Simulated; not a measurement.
# Ge4Pt4Se4, a composed functional: a self-consistent calculation at fixed positions

Program: an electronic-structure code (development build), plane waves with its own PAW datasets. The cell is a known structure type with other elements put in, at an estimated volume, with no exact symmetry. It was generated, and needn't be a real material.

## Input

Lengths are in Å, energies in eV and positions fractional. Keys for the starting density, mixing and convergence are left out.

```yaml
crystal:
  lattice:
    - [6.20542754, -0.00625177, -0.00750091]
    - [-0.0063113, 6.3874604, 0.06724487]
    - [-0.00747266, 0.06635897, 5.98199134]
  atoms:
    - { symbol: Ge, position: [0.353825, 0.195851, 0.57972] }
    - { symbol: Ge, position: [0.575202, 0.854863, 0.163562] }
    - { symbol: Ge, position: [0.144944, 0.191566, 0.058387] }
    - { symbol: Ge, position: [0.902728, 0.902538, 0.627527] }
    - { symbol: Pt, position: [0.984762, 0.782785, 0.985084] }
    - { symbol: Pt, position: [0.96478, 0.302754, 0.485728] }
    - { symbol: Pt, position: [0.476338, 0.714934, 0.529102] }
    - { symbol: Pt, position: [0.479423, 0.292918, 0.017247] }
    - { symbol: Se, position: [0.604777, 0.382521, 0.347648] }
    - { symbol: Se, position: [0.416295, 0.654892, 0.917774] }
    - { symbol: Se, position: [0.865536, 0.28348, 0.87628] }
    - { symbol: Se, position: [0.149129, 0.631543, 0.336022] }
kpoints:
  mp_grid: { grid: [3, 3, 3], shift: [0.0, 0.0, 0.0] }
magnetization:
  spin_polarized: false
scf:
  occupations: { method: cold, width: 0.0175 }
  lower_state_search: "off"
hamiltonian:
  pseudopotentials: { kind: paw }
  xc:
    exchange: { pbe: { weight: 1.0, kappa: 0.693, mu: 0.1557 } }
    correlation: pbesol
basis:
  ecutwfc: 420
```

## Result

- Free energy: -88576.6544 eV per cell, -7381.3879 eV per atom (its zero depends on the PAW datasets)
- Energy extrapolated to zero smearing: -88576.6543 eV per cell
- Valence electrons: 192
- k-points at the start of the run: 14
- Spin: not polarised

Electrons near each atom are the smooth valence density's integral over a sphere (radii in Å: Ge 1.40, Pt 1.40, Se 1.40). The spheres may overlap, only waves up to 11 Å⁻¹ are summed, and the values aren't ionic charges.

| Atom | Electrons |
|---|---|
| Ge 1 | 12.79 |
| Ge 2 | 13.07 |
| Ge 3 | 13.46 |
| Ge 4 | 12.83 |
| Pt 5 | 16.96 |
| Pt 6 | 17.12 |
| Pt 7 | 17.18 |
| Pt 8 | 17.48 |
| Se 9 | 15.56 |
| Se 10 | 15.43 |
| Se 11 | 15.42 |
| Se 12 | 15.19 |

Long-wave Fourier components of the smooth valence density, as the integral over the cell of the density times exp(-iG·r), in electrons:

| h k l | d, Å | Re | Im |
|---|---|---|---|
| 0 1 0 | 6.386 | -14.4 | -6.88 |
| 1 0 0 | 6.205 | -6.58 | -5.60 |
| 0 0 1 | 5.981 | 5.64 | -5.81 |
| 1 -1 0 | 4.455 | 8.65 | 12.7 |
| 1 1 0 | 4.446 | 18.8 | -1.86 |
| 0 1 1 | 4.413 | 8.71 | 11.5 |
| 0 1 -1 | 4.319 | 3.49 | -11.5 |
| 1 0 -1 | 4.312 | 4.25 | -12.6 |
| 1 0 1 | 4.301 | -5.58 | 9.17 |
| 1 -1 -1 | 3.602 | 14.3 | -20.1 |
| 1 1 1 | 3.591 | 8.39 | 17.4 |
| 1 1 -1 | 3.546 | -2.94 | 2.71 |
| 1 -1 1 | 3.544 | 2.77 | 1.08 |
| 0 2 0 | 3.193 | -68.2 | 12.8 |

This state isn't known to be the ground state.
